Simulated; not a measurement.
# Se2Mn2Ti2, PBE: a self-consistent calculation at fixed positions

Program: an electronic-structure code (development build), plane waves with its own PAW datasets. The cell is a known structure type with other elements put in, then strained and with its atoms displaced. It was generated, and needn't be a real material.

## Input

Lengths are in Å, energies in eV and positions fractional. Keys for the starting density, mixing and convergence are left out.

```yaml
crystal:
  lattice:
    - [4.224909, 0.041352, -0.110719]
    - [0.041352, 4.355902, -0.054686]
    - [-0.189137, -0.093418, 7.208063]
  atoms:
    - { symbol: Se, position: [0.249098, 0.223061, 0.689548] }
    - { symbol: Se, position: [0.74068, 0.745121, 0.29438] }
    - { symbol: Mn, position: [0.72082, 0.227527, 0.491782] }
    - { symbol: Mn, position: [0.267088, 0.728724, 0.514037] }
    - { symbol: Ti, position: [0.258068, 0.129512, 0.156884] }
    - { symbol: Ti, position: [0.759899, 0.769698, 0.829497] }
kpoints:
  mp_grid: { grid: [4, 4, 3], shift: [0.0, 0.0, 0.5] }
magnetization:
  spin_polarized: false
scf:
  occupations: { method: fermi_dirac }
  lower_state_search: "off"
hamiltonian:
  pseudopotentials: { kind: paw }
  xc: pbe
total_charge: -1
basis:
  ecutwfc: 420
```

## Result

- Free energy: -23722.3627 eV per cell, -3953.7271 eV per atom (its zero depends on the PAW datasets)
- Energy extrapolated to zero smearing: -23722.1940 eV per cell
- Valence electrons: 87
- k-points at the start of the run: 26
- Spin: not polarised

Electrons near each atom are the smooth valence density's integral over a sphere (radii in Å: Se 1.40, Mn 1.40, Ti 1.40). The spheres may overlap, only waves up to 11 Å⁻¹ are summed, and the values aren't ionic charges.

| Atom | Electrons |
|---|---|
| Se 1 | 15.13 |
| Se 2 | 15.09 |
| Mn 3 | 14.47 |
| Mn 4 | 14.47 |
| Ti 5 | 10.50 |
| Ti 6 | 10.47 |

Long-wave Fourier components of the smooth valence density, as its integral over the cell times exp(-iG·r), in electrons:

| h k l | d, Å | Re | Im |
|---|---|---|---|
| 0 0 1 | 7.199 | -26.3 | 0.51 |
| 0 1 0 | 4.354 | 9.40 | 2.66 |
| 1 0 0 | 4.220 | -4.20 | -0.16 |
| 0 1 -1 | 3.767 | -5.93 | 3.65 |
| 1 0 -1 | 3.726 | -6.73 | -0.94 |
| 0 1 1 | 3.686 | 11.8 | -0.11 |
| 0 0 2 | 3.599 | -3.76 | -3.45 |
| 1 0 1 | 3.561 | 13.8 | 2.17 |
| 1 1 0 | 3.058 | -13.9 | -2.64 |
| 1 -1 0 | 3.003 | 13.1 | -4.21 |
| 1 1 -1 | 2.873 | -15.1 | -3.70 |
| 1 0 -2 | 2.812 | 24.9 | -2.62 |
| 0 1 -2 | 2.809 | 16.7 | 1.37 |
| 1 -1 -1 | 2.791 | 21.7 | -5.18 |

This state isn't known to be the ground state.
